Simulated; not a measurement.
# Cu2O2, r2SCAN: a self-consistent calculation at fixed positions

Program: an electronic-structure code (development build), plane waves with its own PAW datasets. The cell is a known structure type with other elements put in, at an estimated volume. It was generated, and needn't be a real material.

## Input

Lengths are in Å, energies in eV and positions fractional. Keys for the starting density, mixing and convergence are left out.

```yaml
crystal:
  lattice:
    - [4.33894227, 2.16947114, 2.16947114]
    - [2.16947114, 4.33894227, 2.16947114]
    - [2.16947114, 2.16947114, 4.33894227]
  atoms:
    - { symbol: Cu, position: [0.0, 0.0, 0.0], spin: 1.0 }
    - { symbol: Cu, position: [0.5, 0.5, 0.5], spin: 1.0 }
    - { symbol: O, position: [0.25, 0.25, 0.25] }
    - { symbol: O, position: [0.75, 0.75, 0.75] }
kpoints:
  mp_grid: { grid: [7, 7, 7], shift: [0.5, 0.5, 0.5] }
magnetization:
  spin_polarized: true
scf:
  occupations: { method: fermi_dirac, width: 0.0672 }
hamiltonian:
  pseudopotentials: { kind: paw }
  xc: r2scan
basis:
  ecutwfc: 500
```

## Result

- Free energy: -14396.6065 eV per cell, -3599.1516 eV per atom (its zero depends on the PAW datasets)
- Energy extrapolated to zero smearing: -14396.5938 eV per cell
- Valence electrons: 50
- k-points at the start of the run: 44
- Spin: collinear
- Total spin moment of the cell: about 2.0 μB

Electrons near each atom are the smooth valence density's integral over a sphere (radii in Å: Cu 1.40, O 0.95). The spheres may overlap, only waves up to 11 Å⁻¹ are summed, and the values aren't ionic charges. The spin moments are the program's own, from other spheres that don't overlap.

| Atom | Electrons | Spin moment, μB |
|---|---|---|
| Cu 1 | 18.42 | 0.64 |
| Cu 2 | 18.42 | 0.64 |
| O 3 | 5.68 | 0.38 |
| O 4 | 5.68 | 0.38 |

Long-wave Fourier components of the smooth valence density, as its integral over the cell times exp(-iG·r), in electrons:

| h k l | d, Å | Re | Im |
|---|---|---|---|
| 2 2 2 | 2.505 | 18.7 | 0.00 |
| 0 1 1 | 2.505 | 18.7 | 0.00 |
| 1 0 1 | 2.505 | 18.7 | 0.00 |
| 1 1 0 | 2.505 | 18.7 | 0.00 |
| 1 2 1 | 2.170 | 30.9 | 0.00 |
| 2 1 1 | 2.170 | 30.9 | 0.00 |
| 1 1 2 | 2.170 | 30.9 | 0.00 |
| 2 3 3 | 1.534 | 21.5 | 0.00 |
| 3 2 3 | 1.534 | 21.5 | 0.00 |
| 3 3 2 | 1.534 | 21.5 | 0.00 |
| 0 1 -1 | 1.534 | 21.5 | 0.00 |
| 1 0 -1 | 1.534 | 21.5 | 0.00 |
| 1 -1 0 | 1.534 | 21.5 | 0.00 |
| 3 3 4 | 1.308 | 12.0 | 0.00 |

This state isn't known to be the ground state.
